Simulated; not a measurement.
# Ni2O2CaP2, LDA with spin-orbit coupling: a self-consistent calculation at fixed positions

Program: an electronic-structure code (development build), plane waves with its own PAW datasets. The cell is a known structure type with other elements put in, at an estimated volume. It was generated, and needn't be a real material.

## Input

Lengths are in Å, energies in eV and positions fractional. Keys for the starting density, mixing and convergence are left out.

```yaml
crystal:
  lattice:
    - [2.54571032, 4.40929799, 0.0]
    - [-2.54571032, 4.40929799, 0.0]
    - [0.0, 0.0, 7.53884035]
  atoms:
    - { symbol: Ni, position: [0.6667, 0.6666, 0.7], spin: 2, spin_axis: [0.5, 0.86603, 0.0] }
    - { symbol: Ni, position: [0.3333, 0.3334, 0.3], spin: 2, spin_axis: [0.5, 0.86603, 0.0] }
    - { symbol: O, position: [0.6667, 0.6666, 0.45] }
    - { symbol: O, position: [0.3333, 0.3334, 0.55] }
    - { symbol: Ca, position: [0.0, 0.0, 0.0] }
    - { symbol: P, position: [0.6667, 0.6666, 0.25] }
    - { symbol: P, position: [0.3333, 0.3334, 0.75] }
kpoints:
  mp_grid: { grid: [4, 4, 3], shift: [0.0, 0.0, 0.5] }
magnetization:
  noncollinear: true
  spin_orbit: true
scf:
  occupations: { method: cold, width: 0.0146 }
hamiltonian:
  pseudopotentials: { kind: paw_fr }
  xc: lda
basis:
  ecutwfc: 420
```

## Result

- Free energy: -15876.6674 eV per cell, -2268.0953 eV per atom (its zero depends on the PAW datasets)
- Energy extrapolated to zero smearing: -15876.6672 eV per cell
- Valence electrons: 68
- k-points at the start of the run: 26
- Spin: spinor wavefunctions
- Total spin moment of the cell: about (0.6, 1.0, 0.0) μB

Electrons near each atom are the smooth valence density's integral over a sphere (radii in Å: Ni 1.38, O 0.95, Ca 1.40, P 1.39). The spheres may overlap, only waves up to 11 Å⁻¹ are summed, and the values aren't ionic charges. The spin moments are the program's own, under a smooth weight round each atom that overlaps its neighbours', so an atom can show some of a neighbour's spin and they needn't add up to the total.

| Atom | Electrons | Spin moment (x, y, z), μB |
|---|---|---|
| Ni 1 | 17.26 | 0.25, 0.43, 0.00 |
| Ni 2 | 17.26 | 0.25, 0.43, 0.00 |
| O 3 | 5.84 | 0.02, 0.03, 0.00 |
| O 4 | 5.84 | 0.02, 0.03, 0.00 |
| Ca 5 | 8.23 | 0.00, 0.00, 0.00 |
| P 6 | 5.52 | 0.00, 0.00, 0.00 |
| P 7 | 5.52 | 0.00, 0.00, 0.00 |

Long-wave Fourier components of the smooth valence density, as its integral over the cell times exp(-iG·r), in electrons:

| h k l | d, Å | Re | Im |
|---|---|---|---|
| 0 0 1 | 7.539 | -12.8 | 0.00 |
| 0 1 0 | 4.409 | -16.8 | 0.00 |
| 1 0 0 | 4.409 | -16.7 | 0.00 |
| 1 1 0 | 4.409 | -16.7 | 0.00 |
| 0 1 1 | 3.806 | -1.77 | 0.00 |
| 0 1 -1 | 3.806 | 33.4 | 0.00 |
| 1 0 1 | 3.806 | -1.79 | 0.00 |
| 1 0 -1 | 3.806 | 33.4 | 0.00 |
| 1 1 1 | 3.806 | 33.4 | 0.00 |
| 1 1 -1 | 3.806 | -1.79 | 0.00 |
| 0 0 2 | 3.769 | -14.6 | 0.00 |
| 0 1 2 | 2.865 | 23.3 | 0.00 |
| 0 1 -2 | 2.865 | 4.99 | 0.00 |
| 1 0 2 | 2.865 | 23.3 | 0.00 |

This state isn't known to be the ground state.
